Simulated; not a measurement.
# O2Ir2Cl2, a composed functional: a self-consistent calculation at fixed positions

Program: an electronic-structure code (development build), plane waves with its own PAW datasets. The cell is a known structure type with other elements put in, at an estimated volume. It was generated, and needn't be a real material.

## Input

Lengths are in Å, energies in eV and positions fractional. Keys for the starting density, mixing and convergence are left out.

```yaml
crystal:
  lattice:
    - [3.616106, 0.0, 0.0]
    - [0.0, 3.616106, 0.0]
    - [0.0, 0.0, 6.132426]
  atoms:
    - { symbol: O, position: [0.0, 0.5, 0.17] }
    - { symbol: O, position: [0.5, 0.0, 0.83] }
    - { symbol: Ir, position: [0.0, 0.0, 0.0] }
    - { symbol: Ir, position: [0.5, 0.5, 0.0] }
    - { symbol: Cl, position: [0.0, 0.5, 0.63] }
    - { symbol: Cl, position: [0.5, 0.0, 0.37] }
kpoints:
  mp_grid: { grid: [5, 5, 3], shift: [0.5, 0.5, 0.5] }
magnetization:
  spin_polarized: false
scf:
  occupations: { method: fermi_dirac, width: 0.0635 }
  lower_state_search: "off"
hamiltonian:
  pseudopotentials: { kind: paw }
  xc: { exchange: r2scan, correlation: pbe }
basis:
  ecutwfc: 500
```

## Result

- Free energy: -27188.5151 eV per cell, -4531.4192 eV per atom (its zero depends on the PAW datasets)
- Energy extrapolated to zero smearing: -27188.4800 eV per cell
- Valence electrons: 60
- k-points at the start of the run: 12
- Spin: not polarised

Electrons near each atom are the smooth valence density's integral over a sphere (radii in Å: O 0.95, Ir 1.40, Cl 1.28). The spheres may overlap, only waves up to 11 Å⁻¹ are summed, and the values aren't ionic charges.

| Atom | Electrons |
|---|---|
| O 1 | 5.66 |
| O 2 | 5.66 |
| Ir 3 | 16.32 |
| Ir 4 | 16.32 |
| Cl 5 | 6.16 |
| Cl 6 | 6.16 |

Long-wave Fourier components of the smooth valence density, as its integral over the cell times exp(-iG·r), in electrons:

| h k l | d, Å | Re | Im |
|---|---|---|---|
| 0 0 1 | 6.132 | 26.4 | 0.00 |
| 0 1 1 | 3.115 | 0.00 | 2.38 |
| 0 1 -1 | 3.115 | 0.00 | -2.38 |
| 1 0 1 | 3.115 | 0.00 | -2.38 |
| 1 0 -1 | 3.115 | 0.00 | 2.38 |
| 0 0 2 | 3.066 | 14.8 | 0.00 |
| 1 1 0 | 2.557 | 3.61 | 0.00 |
| 1 -1 0 | 2.557 | 3.61 | 0.00 |
| 1 1 1 | 2.360 | 14.6 | 0.00 |
| 1 1 -1 | 2.360 | 14.6 | 0.00 |
| 1 -1 1 | 2.360 | 14.6 | 0.00 |
| 1 -1 -1 | 2.360 | 14.6 | 0.00 |
| 0 1 2 | 2.339 | 0.00 | 10.3 |
| 0 1 -2 | 2.339 | 0.00 | -10.3 |

This state isn't known to be the ground state.
